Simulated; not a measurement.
# B4COCl6, PBE: a self-consistent calculation at fixed positions

Program: an electronic-structure code (development build), plane waves with its own PAW datasets. The cell is disordered. It was generated, and needn't be a real material.

## Input

Lengths are in Å, energies in eV and positions fractional. Keys for the starting density, mixing and convergence are left out.

```yaml
crystal:
  lattice:
    - [7.088527, -0.224465, 1.238324]
    - [-0.225662, 7.8259, -0.748451]
    - [-0.219078, 0.990838, 5.475178]
  atoms:
    - { symbol: B, position: [0.339542, 0.819986, 0.723698] }
    - { symbol: B, position: [0.693416, 0.708333, 0.531614] }
    - { symbol: B, position: [0.424267, 0.247942, 0.492953] }
    - { symbol: B, position: [0.694466, 0.043347, 0.25922] }
    - { symbol: C, position: [0.654359, 0.042754, 0.765703] }
    - { symbol: O, position: [0.565378, 0.721299, 0.069429] }
    - { symbol: Cl, position: [0.046539, 0.043983, 0.536649] }
    - { symbol: Cl, position: [0.777141, 0.428535, 0.203178] }
    - { symbol: Cl, position: [0.008448, 0.50457, 0.675783] }
    - { symbol: Cl, position: [0.963245, 0.805758, 0.034993] }
    - { symbol: Cl, position: [0.291662, 0.123653, 0.019635] }
    - { symbol: Cl, position: [0.221785, 0.502874, 0.141876] }
kpoints:
  mp_grid: { grid: [3, 3, 4], shift: [0.0, 0.5, 0.0] }
magnetization:
  spin_polarized: false
scf:
  occupations: { method: fermi_dirac }
  lower_state_search: "off"
hamiltonian:
  pseudopotentials: { kind: paw }
  xc: pbe
basis:
  ecutwfc: 420
```

## Result

- Free energy: -7888.8732 eV per cell, -657.4061 eV per atom (its zero depends on the PAW datasets)
- Energy extrapolated to zero smearing: -7888.6491 eV per cell
- Valence electrons: 64
- k-points at the start of the run: 19
- Spin: not polarised

Electrons near each atom are the smooth valence density's integral over a sphere (radii in Å: B 1.15, C 1.06, O 0.95, Cl 1.28). The spheres may overlap, only waves up to 11 Å⁻¹ are summed, and the values aren't ionic charges.

| Atom | Electrons |
|---|---|
| B 1 | 1.73 |
| B 2 | 1.72 |
| B 3 | 1.73 |
| B 4 | 1.75 |
| C 5 | 2.80 |
| O 6 | 5.14 |
| Cl 7 | 5.96 |
| Cl 8 | 5.93 |
| Cl 9 | 5.91 |
| Cl 10 | 5.91 |
| Cl 11 | 5.94 |
| Cl 12 | 5.88 |

Long-wave Fourier components of the smooth valence density, as its integral over the cell times exp(-iG·r), in electrons:

| h k l | d, Å | Re | Im |
|---|---|---|---|
| 0 1 0 | 7.807 | -0.32 | 3.54 |
| 1 0 0 | 7.116 | 6.48 | -0.12 |
| 1 -1 0 | 5.503 | 1.83 | -1.77 |
| 0 0 1 | 5.500 | 9.04 | -4.29 |
| 1 1 0 | 5.045 | -8.10 | -1.21 |
| 0 1 1 | 4.712 | -3.02 | 12.7 |
| 1 0 1 | 4.660 | -2.47 | 0.87 |
| 0 1 -1 | 4.307 | -1.36 | 0.06 |
| 1 0 -1 | 4.098 | -7.11 | -5.39 |
| 1 1 1 | 4.043 | -5.76 | -1.78 |
| 1 -1 1 | 3.960 | 0.99 | -5.16 |
| 0 2 0 | 3.903 | 7.57 | -4.36 |
| 1 -1 -1 | 3.824 | 2.02 | 3.13 |
| 2 0 0 | 3.558 | 0.55 | -4.16 |

This state isn't known to be the ground state.
